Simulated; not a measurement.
# C4B2N2, PBEsol: a self-consistent calculation at fixed positions

Program: an electronic-structure code (development build), plane waves with its own PAW datasets. The cell matches entry 1525962 of the Crystallography Open Database, at 1.025 times its volume per atom.

## Input

Lengths are in Å, energies in eV and positions fractional. Keys for the starting density, mixing and convergence are left out.

```yaml
crystal:
  lattice:
    - [3.582473, 0.0, 0.0]
    - [0.0, 3.627838, 0.0]
    - [0.0, 0.0, 3.581666]
  atoms:
    - { symbol: C, position: [0.5, 0.255, 0.25] }
    - { symbol: C, position: [0.5, 0.745, 0.75] }
    - { symbol: B, position: [0.0, 0.748, 0.25] }
    - { symbol: B, position: [0.0, 0.252, 0.75] }
    - { symbol: "N", position: [0.258, 0.0, 0.0] }
    - { symbol: "N", position: [0.742, 0.0, 0.5] }
    - { symbol: C, position: [0.742, 0.5, 0.0] }
    - { symbol: C, position: [0.258, 0.5, 0.5] }
kpoints:
  mp_grid: { grid: [5, 5, 5], shift: [0.5, 0.5, 0.5] }
magnetization:
  spin_polarized: false
scf:
  occupations: { method: gaussian, width: 0.0303 }
  lower_state_search: "off"
hamiltonian:
  pseudopotentials: { kind: paw }
  xc: pbesol
basis:
  ecutwfc: 420
```

## Result

- Free energy: -2050.8023 eV per cell, -256.3503 eV per atom (its zero depends on the PAW datasets)
- Energy extrapolated to zero smearing: -2050.8023 eV per cell
- Valence electrons: 32
- k-points at the start of the run: 27
- Spin: not polarised

Electrons near each atom are the smooth valence density's integral over a sphere (radii in Å: C 1.06, B 1.15, N 1.02). The spheres may overlap, only waves up to 11 Å⁻¹ are summed, and the values aren't ionic charges.

| Atom | Electrons |
|---|---|
| C 1 | 4.57 |
| C 2 | 4.57 |
| B 3 | 4.28 |
| B 4 | 4.28 |
| N 5 | 5.41 |
| N 6 | 5.41 |
| C 7 | 4.73 |
| C 8 | 4.73 |

Long-wave Fourier components of the smooth valence density, as the integral over the cell of the density times exp(-iG·r), in electrons:

| h k l | d, Å | Re | Im |
|---|---|---|---|
| 0 1 0 | 3.628 | 1.49 | 0.00 |
| 1 0 0 | 3.583 | -2.30 | 0.00 |
| 1 1 0 | 2.549 | -0.04 | 0.00 |
| 1 -1 0 | 2.549 | -0.04 | 0.00 |
| 0 1 1 | 2.549 | -1.37 | 0.00 |
| 0 1 -1 | 2.549 | 1.37 | 0.00 |
| 1 0 1 | 2.533 | 0.00 | -1.60 |
| 1 0 -1 | 2.533 | 0.00 | -1.60 |
| 1 1 1 | 2.077 | 3.93 | -7.39 |
| 1 1 -1 | 2.077 | -3.93 | -7.39 |
| 1 -1 1 | 2.077 | -3.93 | -7.39 |
| 1 -1 -1 | 2.077 | 3.93 | -7.39 |
| 0 2 0 | 1.814 | 2.85 | 0.00 |
| 2 0 0 | 1.791 | -2.83 | 0.00 |

This state isn't known to be the ground state.
